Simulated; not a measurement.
# CoRb2F6, r2SCAN +U: a self-consistent calculation at fixed positions

Program: an electronic-structure code (development build), plane waves with its own PAW datasets. The cell is a known structure type with other elements put in, at an estimated volume. It was generated, and needn't be a real material.

## Input

Lengths are in Å, energies in eV and positions fractional. Keys for the starting density, mixing and convergence are left out.

```yaml
crystal:
  lattice:
    - [0.0, 4.24304302, 4.24304302]
    - [4.24304302, 0.0, 4.24304302]
    - [4.24304302, 4.24304302, 0.0]
  atoms:
    - { symbol: Co, position: [0.0, 0.0, 0.0], spin: 5.0 }
    - { symbol: Rb, position: [0.25, 0.25, 0.25] }
    - { symbol: Rb, position: [0.75, 0.75, 0.75] }
    - { symbol: F, position: [0.784460583, 0.215539417, 0.215539417] }
    - { symbol: F, position: [0.215539417, 0.784460583, 0.784460583] }
    - { symbol: F, position: [0.215539417, 0.784460583, 0.215539417] }
    - { symbol: F, position: [0.784460583, 0.215539417, 0.784460583] }
    - { symbol: F, position: [0.215539417, 0.215539417, 0.784460583] }
    - { symbol: F, position: [0.784460583, 0.784460583, 0.215539417] }
kpoints:
  mp_grid: { grid: [4, 4, 4], shift: [0.0, 0.0, 0.0] }
magnetization:
  spin_polarized: true
scf:
  occupations: { method: gaussian, width: 0.018 }
hamiltonian:
  pseudopotentials: { kind: paw }
  xc: r2scan
  hubbard:
    projectors: all-electron-ortho-atomic
    sites: [{ species: Co, l: d, u_eff: 2.12 }]
basis:
  ecutwfc: 500
```

## Result

- Free energy: -16550.5263 eV per cell, -1838.9474 eV per atom (its zero depends on the PAW datasets)
- Energy extrapolated to zero smearing: -16550.5263 eV per cell
- Valence electrons: 77
- k-points at the start of the run: 36 (the crystal's symmetry wasn't imposed)
- Spin: collinear
- Total spin moment of the cell: about 1.0 μB

Electrons near each atom are the smooth valence density's integral over a sphere (radii in Å: Co 1.39, Rb 1.40, F 0.96). The spheres may overlap, only waves up to 11 Å⁻¹ are summed, and the values aren't ionic charges. The spin moments are the program's own, from other spheres that don't overlap.

| Atom | Electrons | Spin moment, μB |
|---|---|---|
| Co 1 | 18.22 | 0.96 |
| Rb 2 | 7.47 | 0.00 |
| Rb 3 | 7.47 | 0.00 |
| F 4 | 6.70 | -0.01 |
| F 5 | 6.70 | -0.01 |
| F 6 | 6.70 | -0.01 |
| F 7 | 6.70 | -0.01 |
| F 8 | 6.70 | -0.01 |
| F 9 | 6.70 | -0.01 |

Eigenvalues of the Hubbard occupation matrices (spin up; spin down):

- Co 1 3d: 0.47 0.47 1.00 1.00 1.00; 0.18 0.37 0.37 1.00 1.00

Long-wave Fourier components of the smooth valence density, as its integral over the cell times exp(-iG·r), in electrons:

| h k l | d, Å | Re | Im |
|---|---|---|---|
| 0 0 1 | 4.899 | 22.9 | 0.00 |
| 0 1 0 | 4.899 | 22.9 | 0.00 |
| 1 0 0 | 4.899 | 22.9 | 0.00 |
| 1 1 1 | 4.899 | 22.9 | 0.00 |
| 0 1 1 | 4.243 | 15.9 | 0.00 |
| 1 0 1 | 4.243 | 15.9 | 0.00 |
| 1 1 0 | 4.243 | 15.9 | 0.00 |
| 0 1 -1 | 3.000 | 11.6 | 0.00 |
| 1 0 -1 | 3.000 | 11.6 | 0.00 |
| 1 1 2 | 3.000 | 11.6 | 0.00 |
| 1 2 1 | 3.000 | 11.6 | 0.00 |
| 1 -1 0 | 3.000 | 11.6 | 0.00 |
| 2 1 1 | 3.000 | 11.6 | 0.00 |
| 0 1 2 | 2.559 | 9.44 | 0.00 |

This state isn't known to be the ground state.
